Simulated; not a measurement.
# Ta4Te4Se4Ga, PBE: a self-consistent calculation at fixed positions

Program: an electronic-structure code (development build), plane waves with its own PAW datasets. The cell is a slab in vacuum. It was generated, and needn't be a real material.

## Input

Lengths are in Å, energies in eV and positions fractional. Keys for the starting density, mixing and convergence are left out.

```yaml
crystal:
  lattice:
    - [7.876443, 0.0, 0.0]
    - [3.961826, 6.820137, 0.0]
    - [0.0, 0.0, 17.097672]
  atoms:
    - { symbol: Ta, position: [0.873102, 0.957628, 0.328083] }
    - { symbol: Ta, position: [0.458224, 0.872173, 0.325378] }
    - { symbol: Ta, position: [0.729149, 0.782271, 0.169385] }
    - { symbol: Ta, position: [0.903272, 0.531349, 0.33289] }
    - { symbol: Te, position: [0.894939, 0.908057, 0.046565] }
    - { symbol: Te, position: [0.428185, 0.899744, 0.046422] }
    - { symbol: Te, position: [0.076125, 0.125685, 0.247484] }
    - { symbol: Te, position: [0.886238, 0.470834, 0.062693] }
    - { symbol: Se, position: [0.584348, 0.594014, 0.253845] }
    - { symbol: Se, position: [0.122376, 0.594967, 0.220994] }
    - { symbol: Se, position: [0.42871, 0.436212, 0.065842] }
    - { symbol: Se, position: [0.577762, 0.136754, 0.244389] }
    - { symbol: Ga, position: [0.051087, 0.060516, 0.097802] }
kpoints:
  mp_grid: { grid: [3, 3, 1], shift: [0.0, 0.5, 0.0] }
magnetization:
  spin_polarized: false
scf:
  occupations: { method: fermi_dirac }
  lower_state_search: "off"
hamiltonian:
  pseudopotentials: { kind: paw }
  xc: pbe
basis:
  ecutwfc: 420
```

## Result

- Free energy: -93299.0940 eV per cell, -7176.8534 eV per atom (its zero depends on the PAW datasets)
- Energy extrapolated to zero smearing: -93298.8194 eV per cell
- Valence electrons: 193
- k-points at the start of the run: 5
- Spin: not polarised

Electrons near each atom are the smooth valence density's integral over a sphere (radii in Å: Ta 1.40, Te 1.40, Se 1.40, Ga 1.40). The spheres may overlap, only waves up to 11 Å⁻¹ are summed, and the values aren't ionic charges.

| Atom | Electrons |
|---|---|
| Ta 1 | 10.84 |
| Ta 2 | 11.04 |
| Ta 3 | 10.93 |
| Ta 4 | 10.82 |
| Te 5 | 14.18 |
| Te 6 | 13.98 |
| Te 7 | 14.15 |
| Te 8 | 14.00 |
| Se 9 | 15.28 |
| Se 10 | 14.79 |
| Se 11 | 14.55 |
| Se 12 | 14.99 |
| Ga 13 | 12.18 |

Long-wave Fourier components of the smooth valence density, as its integral over the cell times exp(-iG·r), in electrons:

| h k l | d, Å | Re | Im |
|---|---|---|---|
| 0 0 1 | 17.098 | 61.0 | -136 |
| 0 0 2 | 8.549 | -35.3 | -36.4 |
| 1 1 0 | 6.831 | -9.00 | -8.33 |
| 0 1 0 | 6.820 | 11.7 | 22.7 |
| 1 0 0 | 6.811 | 9.15 | 21.8 |
| 1 1 1 | 6.344 | -0.10 | 8.92 |
| 1 1 -1 | 6.344 | 10.4 | -8.56 |
| 0 1 1 | 6.335 | 17.2 | -2.46 |
| 0 1 -1 | 6.335 | -12.3 | 10.1 |
| 1 0 1 | 6.327 | 19.9 | -6.09 |
| 1 0 -1 | 6.327 | -13.2 | 5.64 |
| 0 0 3 | 5.699 | 36.0 | -0.25 |
| 1 1 2 | 5.337 | 11.7 | -7.19 |
| 1 1 -2 | 5.337 | 3.88 | 4.94 |

This state isn't known to be the ground state.
